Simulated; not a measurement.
# Sb2TeSe2, a composed functional: a self-consistent calculation at fixed positions

Program: an electronic-structure code (development build), plane waves with its own PAW datasets. The cell is a slab in vacuum. It was generated, and needn't be a real material.

## Input

Lengths are in Å, energies in eV and positions fractional. Keys for the starting density, mixing and convergence are left out.

```yaml
crystal:
  lattice:
    - [4.163988, 0.0, 0.0]
    - [2.018437, -3.493226, 0.0]
    - [0.0, 0.0, 25.271376]
  atoms:
    - { symbol: Sb, position: [0.210246, 0.253539, 0.48437109] }
    - { symbol: Sb, position: [0.558553, 0.574239, 0.33634892] }
    - { symbol: Te, position: [0.855981, 0.938308, 0.66365108] }
    - { symbol: Se, position: [0.528716, 0.596613, 0.54948941] }
    - { symbol: Se, position: [0.896223, 0.923147, 0.41254107] }
kpoints:
  mp_grid: { grid: [5, 5, 1], shift: [0.5, 0.0, 0.0] }
magnetization:
  spin_polarized: false
scf:
  occupations: { method: cold, width: 0.282 }
  lower_state_search: "off"
hamiltonian:
  pseudopotentials: { kind: paw }
  xc: { exchange: { pbe: 0.77, rpbe: 0.23 }, correlation: pbesol }
efield:
  axis: 3
  dipole_correction: true
basis:
  ecutwfc: 420
```

## Result

- Free energy: -30936.3676 eV per cell, -6187.2735 eV per atom (its zero depends on the PAW datasets)
- Energy extrapolated to zero smearing: -30936.3723 eV per cell
- Valence electrons: 78
- k-points at the start of the run: 13
- Spin: not polarised

Electrons near each atom are the smooth valence density's integral over a sphere (radii in Å: Sb 1.40, Te 1.40, Se 1.40). The spheres may overlap, only waves up to 11 Å⁻¹ are summed, and the values aren't ionic charges.

| Atom | Electrons |
|---|---|
| Sb 1 | 12.88 |
| Sb 2 | 12.79 |
| Te 3 | 13.77 |
| Se 4 | 14.77 |
| Se 5 | 14.87 |

Long-wave Fourier components of the smooth valence density, as the integral over the cell of the density times exp(-iG·r), in electrons:

| h k l | d, Å | Re | Im |
|---|---|---|---|
| 0 0 1 | 25.271 | -59.3 | -4.02 |
| 0 0 2 | 12.636 | 19.9 | 6.74 |
| 0 0 3 | 8.424 | 7.50 | -6.86 |
| 0 0 4 | 6.318 | -7.06 | 3.68 |
| 0 0 5 | 5.054 | -8.38 | 2.05 |
| 0 0 6 | 4.212 | 15.3 | -8.07 |
| 0 0 7 | 3.610 | -4.45 | 11.7 |
| 1 0 0 | 3.605 | -2.49 | 11.8 |
| 1 0 1 | 3.569 | 0.09 | -0.02 |
| 1 0 -1 | 3.569 | 3.97 | -9.61 |
| 1 1 0 | 3.548 | 13.3 | 2.99 |
| 1 1 1 | 3.514 | -14.5 | -2.71 |
| 1 1 -1 | 3.514 | -0.63 | 1.86 |
| 0 1 0 | 3.493 | 1.51 | 10.8 |

This state isn't known to be the ground state.
